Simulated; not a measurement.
# Te2OsSc6, a composed functional: a self-consistent calculation at fixed positions

Program: an electronic-structure code (development build), plane waves with its own PAW datasets. The cell is disordered. It was generated, and needn't be a real material.

## Input

Lengths are in Å, energies in eV and positions fractional. Keys for the starting density, mixing and convergence are left out.

```yaml
crystal:
  lattice:
    - [5.508096, 0.816395, 0.271184]
    - [0.023083, 5.849245, 0.285544]
    - [-0.110759, -0.972039, 6.865818]
  atoms:
    - { symbol: Te, position: [0.915469, 0.718944, 0.685135] }
    - { symbol: Te, position: [0.828594, 0.086432, 0.950083] }
    - { symbol: Os, position: [0.421435, 0.000176, 0.132619] }
    - { symbol: Sc, position: [0.279749, 0.017078, 0.730588] }
    - { symbol: Sc, position: [0.188389, 0.590878, 0.04069] }
    - { symbol: Sc, position: [0.648243, 0.337468, 0.632705] }
    - { symbol: Sc, position: [0.170667, 0.354882, 0.418175] }
    - { symbol: Sc, position: [0.881057, 0.944867, 0.334045] }
    - { symbol: Sc, position: [0.687529, 0.487979, 0.221818] }
kpoints:
  mp_grid: { grid: [3, 3, 3], shift: [0.5, 0.0, 0.5] }
magnetization:
  spin_polarized: false
scf:
  occupations: { method: gaussian, width: 0.0186 }
  lower_state_search: "off"
hamiltonian:
  pseudopotentials: { kind: paw }
  xc: { exchange: { slater: 0.13, pbe: 0.87 }, correlation: pbe }
basis:
  ecutwfc: 420
```

## Result

- Free energy: -38003.2479 eV per cell, -4222.5831 eV per atom (its zero depends on the PAW datasets)
- Energy extrapolated to zero smearing: -38003.2468 eV per cell
- Valence electrons: 114
- k-points at the start of the run: 14
- Spin: not polarised

Electrons near each atom are the smooth valence density's integral over a sphere (radii in Å: Te 1.40, Os 1.40, Sc 1.40). The spheres may overlap, only waves up to 11 Å⁻¹ are summed, and the values aren't ionic charges.

| Atom | Electrons |
|---|---|
| Te 1 | 14.33 |
| Te 2 | 14.32 |
| Os 3 | 14.57 |
| Sc 4 | 9.49 |
| Sc 5 | 9.45 |
| Sc 6 | 9.54 |
| Sc 7 | 9.59 |
| Sc 8 | 9.58 |
| Sc 9 | 9.51 |

Long-wave Fourier components of the smooth valence density, as its integral over the cell times exp(-iG·r), in electrons:

| h k l | d, Å | Re | Im |
|---|---|---|---|
| 0 0 1 | 6.904 | 7.54 | -1.60 |
| 0 1 0 | 5.762 | 13.1 | -2.48 |
| 1 0 0 | 5.508 | 9.86 | 8.63 |
| 0 1 -1 | 4.645 | 17.0 | 0.20 |
| 1 0 1 | 4.362 | -9.82 | 7.27 |
| 1 1 0 | 4.329 | -1.76 | 11.5 |
| 1 0 -1 | 4.251 | -3.16 | -11.3 |
| 0 1 1 | 4.231 | 9.93 | 4.99 |
| 1 1 -1 | 3.754 | 12.4 | -3.28 |
| 1 -1 0 | 3.706 | -3.97 | -12.0 |
| 1 1 1 | 3.587 | 2.28 | 4.04 |
| 0 0 2 | 3.452 | -7.57 | -14.2 |
| 1 -1 1 | 3.378 | -2.95 | 11.1 |
| 1 -1 -1 | 3.163 | -29.0 | 11.1 |

This state isn't known to be the ground state.
